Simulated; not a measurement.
# N4Tb2, a composed functional: a self-consistent calculation at fixed positions

Program: an electronic-structure code (development build), plane waves with its own PAW datasets. The cell is a known structure type with other elements put in, at an estimated volume. It was generated, and needn't be a real material.

## Input

Lengths are in Å, energies in eV and positions fractional. Keys for the starting density, mixing and convergence are left out.

```yaml
crystal:
  lattice:
    - [0.0, 3.616853, 3.616853]
    - [3.616853, 0.0, 3.616853]
    - [3.616853, 3.616853, 0.0]
  atoms:
    - { symbol: "N", position: [0.625, 0.625, 0.625] }
    - { symbol: "N", position: [0.125, 0.625, 0.625] }
    - { symbol: "N", position: [0.625, 0.625, 0.125] }
    - { symbol: "N", position: [0.625, 0.125, 0.625] }
    - { symbol: Tb, position: [0.0, 0.0, 0.0] }
    - { symbol: Tb, position: [0.25, 0.25, 0.25] }
kpoints:
  mp_grid: { grid: [4, 4, 4], shift: [0.0, 0.0, 0.0] }
magnetization:
  spin_polarized: false
scf:
  occupations: { method: fermi_dirac }
  lower_state_search: "off"
hamiltonian:
  pseudopotentials: { kind: paw }
  xc:
    exchange: { pbe: { weight: 1.0, kappa: 0.828, mu: 0.2166 } }
    correlation: pbe
basis:
  ecutwfc: 420
```

## Result

- Free energy: -21398.5450 eV per cell, -3566.4242 eV per atom (its zero depends on the PAW datasets)
- Energy extrapolated to zero smearing: -21397.7893 eV per cell
- Valence electrons: 58
- k-points at the start of the run: 8
- Spin: not polarised

Electrons near each atom are the smooth valence density's integral over a sphere (radii in Å: N 1.02, Tb 1.40). The spheres may overlap, only waves up to 11 Å⁻¹ are summed, and the values aren't ionic charges.

| Atom | Electrons |
|---|---|
| N 1 | 4.25 |
| N 2 | 4.25 |
| N 3 | 4.25 |
| N 4 | 4.25 |
| Tb 5 | 16.78 |
| Tb 6 | 16.78 |

Long-wave Fourier components of the smooth valence density, as its integral over the cell times exp(-iG·r), in electrons:

| h k l | d, Å | Re | Im |
|---|---|---|---|
| 0 0 1 | 4.176 | 8.44 | -8.44 |
| 0 1 0 | 4.176 | 8.44 | -8.44 |
| 1 0 0 | 4.176 | 8.44 | -8.44 |
| 1 1 1 | 4.176 | 8.44 | 8.44 |
| 0 1 -1 | 2.558 | 20.2 | 0.00 |
| 1 0 -1 | 2.558 | 20.2 | 0.00 |
| 1 1 2 | 2.558 | 20.2 | 0.00 |
| 1 2 1 | 2.558 | 20.2 | 0.00 |
| 1 -1 0 | 2.558 | 20.2 | 0.00 |
| 2 1 1 | 2.558 | 20.2 | 0.00 |
| 0 1 2 | 2.181 | 11.9 | 11.9 |
| 0 2 1 | 2.181 | 11.9 | 11.9 |
| 1 0 2 | 2.181 | 11.9 | 11.9 |
| 1 1 -1 | 2.181 | 11.9 | -11.9 |

This state isn't known to be the ground state.
